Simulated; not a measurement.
# Cu2Fe2Se4, PBEsol: a self-consistent calculation at fixed positions

Program: an electronic-structure code (development build), plane waves with its own PAW datasets. The cell is a known structure type with other elements put in, then strained and with its atoms displaced. It was generated, and needn't be a real material.

## Input

Lengths are in Å, energies in eV and positions fractional. Keys for the starting density, mixing and convergence are left out.

```yaml
crystal:
  lattice:
    - [5.327095, -0.139439, 0.07042]
    - [-0.139439, 5.667021, -0.347517]
    - [0.069404, -0.342505, 5.629143]
  atoms:
    - { symbol: Cu, position: [0.99049, 0.992969, 0.016392] }
    - { symbol: Cu, position: [0.507471, 0.515547, 0.006602] }
    - { symbol: Fe, position: [0.494174, 0.004311, 0.490557] }
    - { symbol: Fe, position: [0.000347, 0.489784, 0.495555] }
    - { symbol: Se, position: [0.2536, 0.244981, 0.208599] }
    - { symbol: Se, position: [0.251903, 0.751321, 0.816944] }
    - { symbol: Se, position: [0.749462, 0.740024, 0.193175] }
    - { symbol: Se, position: [0.741113, 0.249124, 0.824319] }
kpoints:
  mp_grid: { grid: [4, 3, 3], shift: [0.0, 0.0, 0.5] }
magnetization:
  spin_polarized: false
scf:
  occupations: { method: fermi_dirac }
  lower_state_search: "off"
hamiltonian:
  pseudopotentials: { kind: paw }
  xc: pbesol
total_charge: 1
basis:
  ecutwfc: 420
```

## Result

- Free energy: -43776.3986 eV per cell, -5472.0498 eV per atom (its zero depends on the PAW datasets)
- Energy extrapolated to zero smearing: -43776.1852 eV per cell
- Valence electrons: 133
- k-points at the start of the run: 19
- Spin: not polarised

Electrons near each atom are the smooth valence density's integral over a sphere (radii in Å: Cu 1.40, Fe 1.40, Se 1.40). The spheres may overlap, only waves up to 11 Å⁻¹ are summed, and the values aren't ionic charges.

| Atom | Electrons |
|---|---|
| Cu 1 | 19.16 |
| Cu 2 | 19.38 |
| Fe 3 | 15.09 |
| Fe 4 | 15.08 |
| Se 5 | 15.10 |
| Se 6 | 15.03 |
| Se 7 | 15.42 |
| Se 8 | 15.06 |

Long-wave Fourier components of the smooth valence density, as its integral over the cell times exp(-iG·r), in electrons:

| h k l | d, Å | Re | Im |
|---|---|---|---|
| 0 1 0 | 5.630 | -0.15 | 1.14 |
| 0 0 1 | 5.597 | 26.7 | -5.11 |
| 1 0 0 | 5.321 | -1.30 | 1.27 |
| 0 1 -1 | 4.233 | 0.43 | 5.08 |
| 1 -1 0 | 3.965 | 6.36 | -0.83 |
| 1 0 1 | 3.897 | -0.55 | 2.86 |
| 1 0 -1 | 3.817 | -0.57 | 4.87 |
| 1 1 0 | 3.777 | 6.11 | -1.92 |
| 0 1 1 | 3.749 | -0.62 | 3.15 |
| 1 -1 1 | 3.401 | 50.9 | -44.1 |
| 1 1 -1 | 3.231 | 57.1 | -40.8 |
| 1 -1 -1 | 3.092 | 50.2 | 42.3 |
| 1 1 1 | 3.039 | 53.2 | 39.4 |
| 0 2 0 | 2.815 | 8.23 | -2.55 |

This state isn't known to be the ground state.
